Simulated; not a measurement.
# MoF3, a composed functional: a self-consistent calculation at fixed positions

Program: an electronic-structure code (development build), plane waves with its own PAW datasets. The cell is a known structure type with other elements put in, at an estimated volume. It was generated, and needn't be a real material.

## Input

Lengths are in Å, energies in eV and positions fractional. Keys for the starting density, mixing and convergence are left out.

```yaml
crystal:
  lattice:
    - [3.839417, 0.0, 0.0]
    - [0.0, 3.839417, 0.0]
    - [0.0, 0.0, 3.839417]
  atoms:
    - { symbol: Mo, position: [0.0, 0.0, 0.0], spin: 2.0 }
    - { symbol: F, position: [0.5, 0.0, 0.0] }
    - { symbol: F, position: [0.0, 0.5, 0.0] }
    - { symbol: F, position: [0.0, 0.0, 0.5] }
kpoints:
  mp_grid: { grid: [5, 5, 5], shift: [0, 0, 0] }
magnetization:
  spin_polarized: true
scf:
  occupations: { method: fermi_dirac, width: 0.1277 }
hamiltonian:
  pseudopotentials: { kind: paw }
  xc:
    exchange: pbe
    correlation: pbe
    exx: [{ coeff: 0.354, omega: 0.467 }, { coeff: 0.103 }]
basis:
  ecutwfc: 420
```

## Result

- Free energy: -7383.5409 eV per cell, -1845.8852 eV per atom (its zero depends on the PAW datasets)
- Energy extrapolated to zero smearing: -7383.5409 eV per cell
- Valence electrons: 35
- k-points at the start of the run: 10
- Spin: collinear
- Total spin moment of the cell: about 3.0 μB

Electrons near each atom are the smooth valence density's integral over a sphere (radii in Å: Mo 1.40, F 0.96). The spheres may overlap, only waves up to 11 Å⁻¹ are summed, and the values aren't ionic charges. The spin moments are the program's own, from other spheres that don't overlap.

| Atom | Electrons | Spin moment, μB |
|---|---|---|
| Mo 1 | 13.63 | 1.55 |
| F 2 | 6.92 | 0.09 |
| F 3 | 6.92 | 0.09 |
| F 4 | 6.92 | 0.09 |

Long-wave Fourier components of the smooth valence density, as the integral over the cell of the density times exp(-iG·r), in electrons:

| h k l | d, Å | Re | Im |
|---|---|---|---|
| 0 0 1 | 3.839 | 15.4 | 0.00 |
| 0 1 0 | 3.839 | 15.4 | 0.00 |
| 1 0 0 | 3.839 | 15.4 | 0.00 |
| 0 1 1 | 2.715 | 1.70 | 0.00 |
| 0 1 -1 | 2.715 | 1.70 | 0.00 |
| 1 0 1 | 2.715 | 1.70 | 0.00 |
| 1 0 -1 | 2.715 | 1.70 | 0.00 |
| 1 1 0 | 2.715 | 1.70 | 0.00 |
| 1 -1 0 | 2.715 | 1.70 | 0.00 |
| 1 1 1 | 2.217 | -8.04 | 0.00 |
| 1 1 -1 | 2.217 | -8.04 | 0.00 |
| 1 -1 1 | 2.217 | -8.04 | 0.00 |
| 1 -1 -1 | 2.217 | -8.04 | 0.00 |
| 0 0 2 | 1.920 | 15.7 | 0.00 |

This state isn't known to be the ground state.
